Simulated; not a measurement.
# N4Be4Ca2, r2SCAN: a self-consistent calculation at fixed positions

Program: an electronic-structure code (development build), plane waves with its own PAW datasets. The cell is strained, with displaced atoms. It was generated, and needn't be a real material.

## Input

Lengths are in Å, energies in eV and positions fractional. Keys for the starting density, mixing and convergence are left out.

```yaml
crystal:
  lattice:
    - [-2.867834, 2.863432, 3.546401]
    - [2.871341, -2.865068, 3.550559]
    - [2.864022, 2.861256, -3.547723]
  atoms:
    - { symbol: "N", position: [0.365609, 0.859952, 0.16622] }
    - { symbol: "N", position: [0.820146, 0.686805, 0.501908] }
    - { symbol: "N", position: [0.687072, 0.178744, 0.844208] }
    - { symbol: "N", position: [0.201639, 0.311942, 0.519439] }
    - { symbol: Be, position: [0.900179, 0.403067, 0.232432] }
    - { symbol: Be, position: [0.338607, 0.115347, 0.465838] }
    - { symbol: Be, position: [0.146757, 0.651884, 0.786762] }
    - { symbol: Be, position: [0.646034, 0.835443, 0.425561] }
    - { symbol: Ca, position: [0.28282, 0.282792, 0.049651] }
    - { symbol: Ca, position: [0.751948, 0.790767, 0.006488] }
kpoints:
  mp_grid: { grid: [4, 4, 5], shift: [0.5, 0.0, 0.5] }
magnetization:
  spin_polarized: false
scf:
  occupations: { method: fermi_dirac }
  lower_state_search: "off"
hamiltonian:
  pseudopotentials: { kind: paw }
  xc: r2scan
basis:
  ecutwfc: 500
```

## Result

- Free energy: -5564.2969 eV per cell, -556.4297 eV per atom (its zero depends on the PAW datasets)
- Energy extrapolated to zero smearing: -5564.2968 eV per cell
- Valence electrons: 48
- k-points at the start of the run: 40
- Spin: not polarised

Electrons near each atom are the smooth valence density's integral over a sphere (radii in Å: N 1.02, Be 1.31, Ca 1.40). The spheres may overlap, only waves up to 11 Å⁻¹ are summed, and the values aren't ionic charges.

| Atom | Electrons |
|---|---|
| N 1 | 5.13 |
| N 2 | 5.10 |
| N 3 | 4.88 |
| N 4 | 5.04 |
| Be 5 | 2.95 |
| Be 6 | 4.09 |
| Be 7 | 3.03 |
| Be 8 | 4.23 |
| Ca 9 | 8.48 |
| Ca 10 | 8.50 |

Long-wave Fourier components of the smooth valence density, as the integral over the cell of the density times exp(-iG·r), in electrons:

| h k l | d, Å | Re | Im |
|---|---|---|---|
| 0 1 0 | 4.463 | 1.60 | -0.36 |
| 1 0 -1 | 4.459 | 0.47 | -0.60 |
| 0 1 -1 | 4.457 | 1.14 | 0.53 |
| 1 0 0 | 4.455 | -2.61 | 0.55 |
| 1 -1 0 | 4.054 | 9.99 | 1.52 |
| 0 0 1 | 4.049 | 8.15 | -2.61 |
| 1 1 -1 | 3.549 | 6.30 | -0.52 |
| 1 -1 -1 | 2.868 | 1.35 | 3.39 |
| 1 -1 1 | 2.862 | 1.10 | 0.48 |
| 0 2 -1 | 2.672 | -11.5 | 4.66 |
| 1 1 0 | 2.669 | -14.0 | 2.73 |
| 2 0 -1 | 2.669 | -12.0 | 2.04 |
| 1 1 -2 | 2.668 | -12.8 | -1.05 |
| 1 -2 0 | 2.413 | -6.17 | 0.64 |

This state isn't known to be the ground state.
